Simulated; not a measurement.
# B2Yb, PBE: a self-consistent calculation at fixed positions

Program: an electronic-structure code (development build), plane waves with its own PAW datasets. The cell is a known structure type with other elements put in, then strained and with its atoms displaced. It was generated, and needn't be a real material.

## Input

Lengths are in Å, energies in eV and positions fractional. Keys for the starting density, mixing and convergence are left out.

```yaml
crystal:
  lattice:
    - [1.487862, 2.78714, -0.00505]
    - [-1.611788, 2.858689, -0.055848]
    - [0.058439, -0.040449, 3.861762]
  atoms:
    - { symbol: B, position: [0.30673, 0.330262, 0.522771] }
    - { symbol: B, position: [0.593082, 0.657572, 0.520994] }
    - { symbol: Yb, position: [0.060258, 0.996732, 0.994293] }
kpoints:
  mp_grid: { grid: [7, 6, 5], shift: [0.0, 0.5, 0.5] }
magnetization:
  spin_polarized: false
scf:
  occupations: { method: gaussian, width: 0.0527 }
  lower_state_search: "off"
hamiltonian:
  pseudopotentials: { kind: paw }
  xc: pbe
basis:
  ecutwfc: 420
```

## Result

- Free energy: -14107.3773 eV per cell, -4702.4591 eV per atom (its zero depends on the PAW datasets)
- Energy extrapolated to zero smearing: -14107.3759 eV per cell
- Valence electrons: 30
- k-points at the start of the run: 105
- Spin: not polarised

Electrons near each atom are the smooth valence density's integral over a sphere (radii in Å: B 1.15, Yb 1.40). The spheres may overlap, only waves up to 11 Å⁻¹ are summed, and the values aren't ionic charges.

| Atom | Electrons |
|---|---|
| B 1 | 3.08 |
| B 2 | 3.13 |
| Yb 3 | 22.44 |

Long-wave Fourier components of the smooth valence density, as its integral over the cell times exp(-iG·r), in electrons:

| h k l | d, Å | Re | Im |
|---|---|---|---|
| 0 0 1 | 3.860 | 14.9 | 1.23 |
| 1 1 0 | 2.820 | 14.0 | -5.88 |
| 0 1 0 | 2.767 | 14.3 | 0.28 |
| 1 0 0 | 2.665 | 12.7 | -6.10 |
| 1 1 -1 | 2.299 | 13.0 | -4.90 |
| 0 1 -1 | 2.290 | 14.3 | -0.06 |
| 1 1 1 | 2.256 | 13.1 | -4.08 |
| 1 0 1 | 2.210 | 13.2 | -4.23 |
| 0 1 1 | 2.210 | 13.8 | 0.63 |
| 1 0 -1 | 2.176 | 12.6 | -4.76 |
| 0 0 2 | 1.930 | 12.0 | 0.56 |
| 1 2 0 | 1.640 | 8.80 | -2.97 |
| 0 1 -2 | 1.611 | 8.79 | -0.50 |
| 1 1 -2 | 1.608 | 8.07 | -3.76 |

This state isn't known to be the ground state.
